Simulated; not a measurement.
# Bi4Ce2Au2, PBE +U: a self-consistent calculation at fixed positions

Program: an electronic-structure code (development build), plane waves with its own PAW datasets. The cell is strained, with displaced atoms. It was generated, and needn't be a real material.

## Input

Lengths are in Å, energies in eV and positions fractional. Keys for the starting density, mixing and convergence are left out.

```yaml
crystal:
  lattice:
    - [4.576411, -0.028825, 0.009647]
    - [-0.028825, 4.638751, 0.002419]
    - [0.020715, 0.005193, 9.818396]
  atoms:
    - { symbol: Bi, position: [0.272355, 0.337157, 0.794641] }
    - { symbol: Bi, position: [0.767229, 0.698319, 0.179141] }
    - { symbol: Ce, position: [0.739689, 0.761885, 0.78229], spin: 1.0 }
    - { symbol: Ce, position: [0.253108, 0.267868, 0.232377], spin: -1.0 }
    - { symbol: Bi, position: [0.733427, 0.201397, 0.49438] }
    - { symbol: Bi, position: [0.265324, 0.734991, 0.49562] }
    - { symbol: Au, position: [0.728925, 0.249537, 0.964141] }
    - { symbol: Au, position: [0.299049, 0.725188, 0.988697] }
kpoints:
  mp_grid: { grid: [4, 4, 2], shift: [0.5, 0.5, 0.0] }
magnetization:
  spin_polarized: true
scf:
  occupations: { method: fermi_dirac, width: 0.0931 }
hamiltonian:
  pseudopotentials: { kind: paw }
  xc: pbe
  hubbard:
    projectors: all-electron-ortho-atomic
    sites: [{ species: Ce, l: f, u_eff: 5.26 }]
basis:
  ecutwfc: 420
```

## Result

- Free energy: -89037.3320 eV per cell, -11129.6665 eV per atom (its zero depends on the PAW datasets)
- Energy extrapolated to zero smearing: -89037.2975 eV per cell
- Valence electrons: 122
- k-points at the start of the run: 16
- Spin: collinear
- Total spin moment of the cell: about 0.0 μB

Electrons near each atom are the smooth valence density's integral over a sphere (radii in Å: Bi 1.40, Ce 1.40, Au 1.40). The spheres may overlap, only waves up to 11 Å⁻¹ are summed, and the values aren't ionic charges. The spin moments are the program's own, from other spheres that don't overlap.

| Atom | Electrons | Spin moment, μB |
|---|---|---|
| Bi 1 | 13.07 | 0.00 |
| Bi 2 | 12.97 | 0.00 |
| Ce 3 | 9.47 | 0.97 |
| Ce 4 | 9.34 | -0.99 |
| Bi 5 | 12.88 | 0.00 |
| Bi 6 | 12.89 | 0.00 |
| Au 7 | 17.98 | 0.00 |
| Au 8 | 18.01 | 0.00 |

Long-wave Fourier components of the smooth valence density, as its integral over the cell times exp(-iG·r), in electrons:

| h k l | d, Å | Re | Im |
|---|---|---|---|
| 0 0 1 | 9.818 | 21.0 | 5.10 |
| 0 0 2 | 4.909 | 20.4 | 9.15 |
| 0 1 0 | 4.638 | -9.69 | 1.39 |
| 1 0 0 | 4.576 | -9.86 | 0.66 |
| 0 1 1 | 4.196 | -1.37 | 1.06 |
| 0 1 -1 | 4.192 | -13.3 | 3.32 |
| 1 0 1 | 4.154 | -0.84 | -0.91 |
| 1 0 -1 | 4.141 | -7.62 | 5.91 |
| 0 1 2 | 3.373 | 16.9 | 2.67 |
| 0 1 -2 | 3.370 | -5.29 | 2.86 |
| 1 0 2 | 3.354 | -2.07 | -1.47 |
| 1 0 -2 | 3.340 | -10.4 | 4.41 |
| 1 -1 0 | 3.278 | -14.6 | 8.43 |
| 0 0 3 | 3.273 | -14.6 | 5.89 |

This state isn't known to be the ground state. An open f shell has many self-consistent states, and a run often ends in a higher one.
